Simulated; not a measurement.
# TbCaGe2O7, PBE: a self-consistent calculation at fixed positions

Program: an electronic-structure code (development build), plane waves with its own PAW datasets. The cell is a known structure type with other elements put in, then strained and with its atoms displaced. It was generated, and needn't be a real material.

## Input

Lengths are in Å, energies in eV and positions fractional. Keys for the starting density, mixing and convergence are left out.

```yaml
crystal:
  lattice:
    - [3.572798, 4.602004, -0.047605]
    - [3.66683, -4.676413, 0.038071]
    - [1.009557, 0.035093, -4.851189]
  atoms:
    - { symbol: Tb, position: [0.315057, 0.697239, 0.496293] }
    - { symbol: Ca, position: [0.709394, 0.284033, 0.501384] }
    - { symbol: Ge, position: [0.180424, 0.219018, 0.08119] }
    - { symbol: Ge, position: [0.789146, 0.783514, 0.924235] }
    - { symbol: O, position: [0.951923, 0.061044, 0.001582] }
    - { symbol: O, position: [0.363397, 0.368332, 0.776076] }
    - { symbol: O, position: [0.632123, 0.637062, 0.210246] }
    - { symbol: O, position: [0.34435, 0.027385, 0.259586] }
    - { symbol: O, position: [0.951131, 0.647129, 0.717338] }
    - { symbol: O, position: [0.125102, 0.404074, 0.278874] }
    - { symbol: O, position: [0.6177, 0.849736, 0.700821] }
kpoints:
  mp_grid: { grid: [3, 3, 4], shift: [0.0, 0.0, 0.5] }
magnetization:
  spin_polarized: false
scf:
  occupations: { method: fermi_dirac }
  lower_state_search: "off"
hamiltonian:
  pseudopotentials: { kind: paw }
  xc: pbe
basis:
  ecutwfc: 420
```

## Result

- Free energy: -24321.9130 eV per cell, -2211.0830 eV per atom (its zero depends on the PAW datasets)
- Energy extrapolated to zero smearing: -24321.5056 eV per cell
- Valence electrons: 99
- k-points at the start of the run: 18
- Spin: not polarised

Electrons near each atom are the smooth valence density's integral over a sphere (radii in Å: Tb 1.40, Ca 1.40, Ge 1.40, O 0.95). The spheres may overlap, only waves up to 11 Å⁻¹ are summed, and the values aren't ionic charges.

| Atom | Electrons |
|---|---|
| Tb 1 | 16.98 |
| Ca 2 | 8.33 |
| Ge 3 | 16.10 |
| Ge 4 | 15.90 |
| O 5 | 6.00 |
| O 6 | 5.72 |
| O 7 | 5.86 |
| O 8 | 5.65 |
| O 9 | 5.76 |
| O 10 | 5.87 |
| O 11 | 5.81 |

Long-wave Fourier components of the smooth valence density, as its integral over the cell times exp(-iG·r), in electrons:

| h k l | d, Å | Re | Im |
|---|---|---|---|
| 0 1 0 | 5.696 | -3.54 | 10.1 |
| 1 0 0 | 5.567 | -0.42 | -7.67 |
| 0 0 1 | 4.849 | 1.35 | -0.88 |
| 1 -1 0 | 4.638 | 15.7 | 13.5 |
| 1 0 1 | 4.016 | 1.61 | 7.77 |
| 0 1 1 | 4.009 | -0.59 | -10.6 |
| 1 1 0 | 3.542 | -11.9 | -3.51 |
| 0 1 -1 | 3.441 | 25.5 | -7.67 |
| 1 -1 1 | 3.383 | 40.1 | -0.02 |
| 1 0 -1 | 3.379 | 29.4 | 8.05 |
| 1 -1 -1 | 3.321 | 36.2 | -3.64 |
| 1 1 1 | 3.189 | -43.1 | -2.30 |
| 1 -2 0 | 2.859 | 9.12 | 2.42 |
| 0 2 0 | 2.848 | -25.3 | -4.75 |

This state isn't known to be the ground state.
